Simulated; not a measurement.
# Pb3Lu, PBE: a self-consistent calculation at fixed positions

Program: an electronic-structure code (development build), plane waves with its own PAW datasets. The cell is strained, with displaced atoms. It was generated, and needn't be a real material.

## Input

Lengths are in Å, energies in eV and positions fractional. Keys for the starting density, mixing and convergence are left out.

```yaml
crystal:
  lattice:
    - [4.864018, -0.019809, 0.011421]
    - [-0.019809, 4.815382, 0.033089]
    - [0.011421, 0.033089, 4.755991]
  atoms:
    - { symbol: Pb, position: [0.100329, 0.490452, 0.473756] }
    - { symbol: Pb, position: [0.474245, 0.960794, 0.470293] }
    - { symbol: Pb, position: [0.580459, 0.517446, 0.010047] }
    - { symbol: Lu, position: [0.965477, 0.012354, 0.946695] }
kpoints:
  mp_grid: { grid: [4, 4, 4], shift: [0.5, 0.0, 0.0] }
magnetization:
  spin_polarized: false
scf:
  occupations: { method: fermi_dirac }
  lower_state_search: "off"
hamiltonian:
  pseudopotentials: { kind: paw }
  xc: pbe
basis:
  ecutwfc: 420
```

## Result

- Free energy: -50451.5954 eV per cell, -12612.8989 eV per atom (its zero depends on the PAW datasets)
- Energy extrapolated to zero smearing: -50451.5529 eV per cell
- Valence electrons: 67
- k-points at the start of the run: 32
- Spin: not polarised

Electrons near each atom are the smooth valence density's integral over a sphere (radii in Å: Pb 1.40, Lu 1.40). The spheres may overlap, only waves up to 11 Å⁻¹ are summed, and the values aren't ionic charges.

| Atom | Electrons |
|---|---|
| Pb 1 | 12.12 |
| Pb 2 | 12.12 |
| Pb 3 | 12.12 |
| Lu 4 | 22.79 |

Long-wave Fourier components of the smooth valence density, as its integral over the cell times exp(-iG·r), in electrons:

| h k l | d, Å | Re | Im |
|---|---|---|---|
| 1 0 0 | 4.864 | 9.26 | 1.73 |
| 0 1 0 | 4.815 | 10.0 | 1.48 |
| 0 0 1 | 4.756 | 9.47 | 2.52 |
| 1 -1 0 | 3.436 | 10.3 | 8.23 |
| 1 0 1 | 3.409 | 8.80 | 20.9 |
| 1 1 0 | 3.408 | 10.1 | -1.08 |
| 0 1 1 | 3.407 | 9.91 | 4.45 |
| 1 0 -1 | 3.392 | 13.0 | 7.31 |
| 0 1 -1 | 3.360 | 8.23 | -8.27 |
| 1 -1 -1 | 2.794 | 34.1 | -9.97 |
| 1 1 1 | 2.788 | 31.9 | 4.32 |
| 1 -1 1 | 2.777 | 32.1 | 3.86 |
| 1 1 -1 | 2.753 | 33.3 | -9.75 |
| 2 0 0 | 2.432 | 23.8 | -2.33 |

This state isn't known to be the ground state.
